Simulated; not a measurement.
# Dy2Cr2O8, r2SCAN: a self-consistent calculation at fixed positions

Program: an electronic-structure code (development build), plane waves with its own PAW datasets. The cell is strained, with displaced atoms. It was generated, and needn't be a real material.

## Input

Lengths are in Å, energies in eV and positions fractional. Keys for the starting density, mixing and convergence are left out.

```yaml
crystal:
  lattice:
    - [-3.531026, 3.582656, 3.13113]
    - [3.555384, -3.56844, 3.142677]
    - [3.517163, 3.554576, -3.114945]
  atoms:
    - { symbol: Dy, position: [0.011962, 0.02219, 0.001877] }
    - { symbol: Dy, position: [0.738189, 0.251868, 0.522885] }
    - { symbol: Cr, position: [0.505005, 0.509726, 0.008077] }
    - { symbol: Cr, position: [0.251159, 0.746024, 0.501149] }
    - { symbol: O, position: [0.509324, 0.326653, 0.173906] }
    - { symbol: O, position: [0.078959, 0.40295, 0.325256] }
    - { symbol: O, position: [0.167066, 0.364249, 0.824958] }
    - { symbol: O, position: [0.068164, 0.777092, 0.684968] }
    - { symbol: O, position: [0.226605, 0.884318, 0.300782] }
    - { symbol: O, position: [0.675356, 0.466033, 0.82495] }
    - { symbol: O, position: [0.588382, 0.918034, 0.69534] }
    - { symbol: O, position: [0.680178, 0.842654, 0.17922] }
kpoints:
  mp_grid: { grid: [4, 4, 4], shift: [0.0, 0.0, 0.0] }
magnetization:
  spin_polarized: false
scf:
  occupations: { method: fermi_dirac }
  lower_state_search: standard
hamiltonian:
  pseudopotentials: { kind: paw }
  xc: r2scan
basis:
  ecutwfc: 500
```

## Result

- Free energy: -32551.9248 eV per cell, -2712.6604 eV per atom (its zero depends on the PAW datasets)
- Energy extrapolated to zero smearing: -32551.5767 eV per cell
- Valence electrons: 116
- k-points at the start of the run: 36
- Spin: not polarised

Electrons near each atom are the smooth valence density's integral over a sphere (radii in Å: Dy 1.40, Cr 1.40, O 0.95). The spheres may overlap, only waves up to 11 Å⁻¹ are summed, and the values aren't ionic charges.

| Atom | Electrons |
|---|---|
| Dy 1 | 17.86 |
| Dy 2 | 17.89 |
| Cr 3 | 16.94 |
| Cr 4 | 16.74 |
| O 5 | 5.78 |
| O 6 | 5.80 |
| O 7 | 5.79 |
| O 8 | 5.72 |
| O 9 | 5.79 |
| O 10 | 5.78 |
| O 11 | 5.82 |
| O 12 | 5.84 |

Long-wave Fourier components of the smooth valence density, as the integral over the cell of the density times exp(-iG·r), in electrons:

| h k l | d, Å | Re | Im |
|---|---|---|---|
| 1 -1 0 | 5.034 | -1.20 | -0.35 |
| 0 0 1 | 5.014 | 1.78 | 1.75 |
| 1 0 0 | 4.723 | 1.71 | 1.70 |
| 0 1 0 | 4.712 | 0.79 | -3.10 |
| 0 1 -1 | 4.701 | -0.09 | 0.09 |
| 1 0 -1 | 4.675 | 5.17 | -2.61 |
| 1 -1 1 | 3.569 | 54.9 | -1.71 |
| 1 -1 -1 | 3.536 | 53.7 | 4.64 |
| 1 1 -1 | 3.137 | 0.36 | -4.81 |
| 1 0 1 | 2.846 | -5.12 | 2.27 |
| 2 -1 0 | 2.845 | 0.50 | 3.42 |
| 1 -2 1 | 2.844 | -0.96 | -0.54 |
| 1 -2 0 | 2.837 | -1.52 | 3.96 |
| 0 1 1 | 2.835 | -0.69 | -4.37 |

This state isn't known to be the ground state. Spin polarisation was switched off, and a magnetic state may lie much lower.
